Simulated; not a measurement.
# Ge4Mn5, r2SCAN: a self-consistent calculation at fixed positions

Program: an electronic-structure code (development build), plane waves with its own PAW datasets. The system is an isolated atom, molecule or cluster in a periodic box.

## Input

Lengths are in Å, energies in eV and positions fractional. Keys for the starting density, mixing and convergence are left out.

```yaml
crystal:
  lattice:
    - [14.527924, 0.0, 0.0]
    - [0.0, 16.025739, 0.0]
    - [0.0, 0.0, 15.992762]
  atoms:
    - { symbol: Ge, position: [0.429768907, 0.622051852, 0.452584547] }
    - { symbol: Mn, position: [0.50101432, 0.499354402, 0.504676826] }
    - { symbol: Mn, position: [0.550810408, 0.638553297, 0.545906407] }
    - { symbol: Mn, position: [0.398711505, 0.5800533, 0.597277178] }
    - { symbol: Ge, position: [0.534406285, 0.530194866, 0.637807992] }
    - { symbol: Mn, position: [0.452759638, 0.361446703, 0.456075242] }
    - { symbol: Ge, position: [0.454406096, 0.47117965, 0.362192008] }
    - { symbol: Mn, position: [0.601288495, 0.416827054, 0.409229087] }
    - { symbol: Ge, position: [0.5803729, 0.37002732, 0.554097308] }
kpoints:
  mp_grid: { grid: [1, 1, 1], shift: [0.0, 0.0, 0.0] }
magnetization:
  spin_polarized: false
scf:
  occupations: { method: fermi_dirac, width: 0.032 }
  lower_state_search: "off"
hamiltonian:
  pseudopotentials: { kind: paw }
  xc: r2scan
basis:
  ecutwfc: 500
```

## Result

- Free energy: -36708.7350 eV per cell, -4078.7483 eV per atom (its zero depends on the PAW datasets)
- Energy extrapolated to zero smearing: -36708.6963 eV per cell
- Valence electrons: 131
- k-points at the start of the run: 1
- Spin: not polarised

Electrons near each atom are the smooth valence density's integral over a sphere (radii in Å: Ge 1.40, Mn 1.40). The spheres may overlap, only waves up to 11 Å⁻¹ are summed, and the values aren't ionic charges.

| Atom | Electrons |
|---|---|
| Ge 1 | 12.99 |
| Mn 2 | 15.06 |
| Mn 3 | 14.45 |
| Mn 4 | 14.44 |
| Ge 5 | 13.24 |
| Mn 6 | 14.42 |
| Ge 7 | 12.97 |
| Mn 8 | 14.33 |
| Ge 9 | 12.84 |

Long-wave Fourier components of the smooth valence density, as its integral over the cell times exp(-iG·r), in electrons:

| h k l | d, Å | Re | Im |
|---|---|---|---|
| 0 1 0 | 16.026 | -106 | -0.69 |
| 0 0 1 | 15.993 | -112 | 1.64 |
| 1 0 0 | 14.528 | -118 | 0.26 |
| 0 1 1 | 11.320 | 77.3 | -0.54 |
| 0 1 -1 | 11.320 | 101 | 1.99 |
| 1 1 0 | 10.764 | 105 | 0.71 |
| 1 -1 0 | 10.764 | 86.0 | 0.05 |
| 1 0 1 | 10.754 | 98.0 | -2.11 |
| 1 0 -1 | 10.754 | 102 | 0.87 |
| 1 1 1 | 8.930 | -76.7 | 1.30 |
| 1 1 -1 | 8.930 | -99.6 | -2.00 |
| 1 -1 1 | 8.930 | -81.0 | 1.15 |
| 1 -1 -1 | 8.930 | -62.8 | -0.33 |
| 0 2 0 | 8.013 | 48.4 | 0.16 |

This state isn't known to be the ground state.
